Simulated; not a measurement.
# Ce2N2, RPBE with spin-orbit coupling: a self-consistent calculation at fixed positions

Program: an electronic-structure code (development build), plane waves with its own PAW datasets. The cell is strained, with displaced atoms. It was generated, and needn't be a real material.

## Input

Lengths are in Å, energies in eV and positions fractional. Keys for the starting density, mixing and convergence are left out.

```yaml
crystal:
  lattice:
    - [-2.705464, 4.937945, 2.733875]
    - [2.557354, 0.036453, 2.51286]
    - [2.551267, 2.370604, 0.04254]
  atoms:
    - { symbol: Ce, position: [0.99761, 0.994873, 0.997963], spin: 1, spin_axis: [0.73251, 0.68064, 0.01221] }
    - { symbol: Ce, position: [0.504261, 0.503208, 0.002012], spin: 1, spin_axis: [0.73251, 0.68064, 0.01221] }
    - { symbol: "N", position: [0.2515, 0.772038, 0.485788] }
    - { symbol: "N", position: [0.744658, 0.25512, 0.518969] }
kpoints:
  mp_grid: { grid: [3, 6, 6], shift: [0.5, 0.0, 0.5] }
magnetization:
  noncollinear: true
  spin_orbit: true
scf:
  occupations: { method: fermi_dirac }
hamiltonian:
  pseudopotentials: { kind: paw_fr }
  xc: rpbe
basis:
  ecutwfc: 420
```

## Result

- Free energy: -13959.1043 eV per cell, -3489.7761 eV per atom (its zero depends on the PAW datasets)
- Energy extrapolated to zero smearing: -13959.0065 eV per cell
- Valence electrons: 34
- k-points at the start of the run: 108
- Spin: spinor wavefunctions, with every site's spin moment under 0.01 μB

Electrons near each atom are the smooth valence density's integral over a sphere (radii in Å: Ce 1.40, N 1.02). The spheres may overlap, only waves up to 11 Å⁻¹ are summed, and the values aren't ionic charges.

| Atom | Electrons |
|---|---|
| Ce 1 | 9.49 |
| Ce 2 | 9.49 |
| N 3 | 4.80 |
| N 4 | 4.84 |

Long-wave Fourier components of the smooth valence density, as its integral over the cell times exp(-iG·r), in electrons:

| h k l | d, Å | Re | Im |
|---|---|---|---|
| 1 0 0 | 6.037 | -0.20 | 0.38 |
| 0 1 1 | 3.066 | 0.36 | 0.33 |
| 2 0 0 | 3.018 | 2.23 | -0.28 |
| 0 1 0 | 2.992 | 0.37 | 0.21 |
| 1 1 1 | 2.905 | 1.88 | 0.60 |
| 1 0 1 | 2.872 | -0.56 | 0.29 |
| 1 -1 0 | 2.845 | 1.71 | -0.75 |
| 0 0 1 | 2.832 | 1.67 | 0.10 |
| 1 -1 -1 | 2.590 | 12.9 | 0.61 |
| 1 1 0 | 2.542 | 12.5 | -0.44 |
| 2 0 1 | 2.406 | 11.2 | -0.01 |
| 1 0 -1 | 2.337 | 0.68 | 0.05 |
| 2 1 1 | 2.322 | -0.04 | 0.41 |
| 2 -1 0 | 2.292 | -0.05 | 0.06 |

This state isn't known to be the ground state. An open f shell has many self-consistent states, and a run often ends in a higher one.
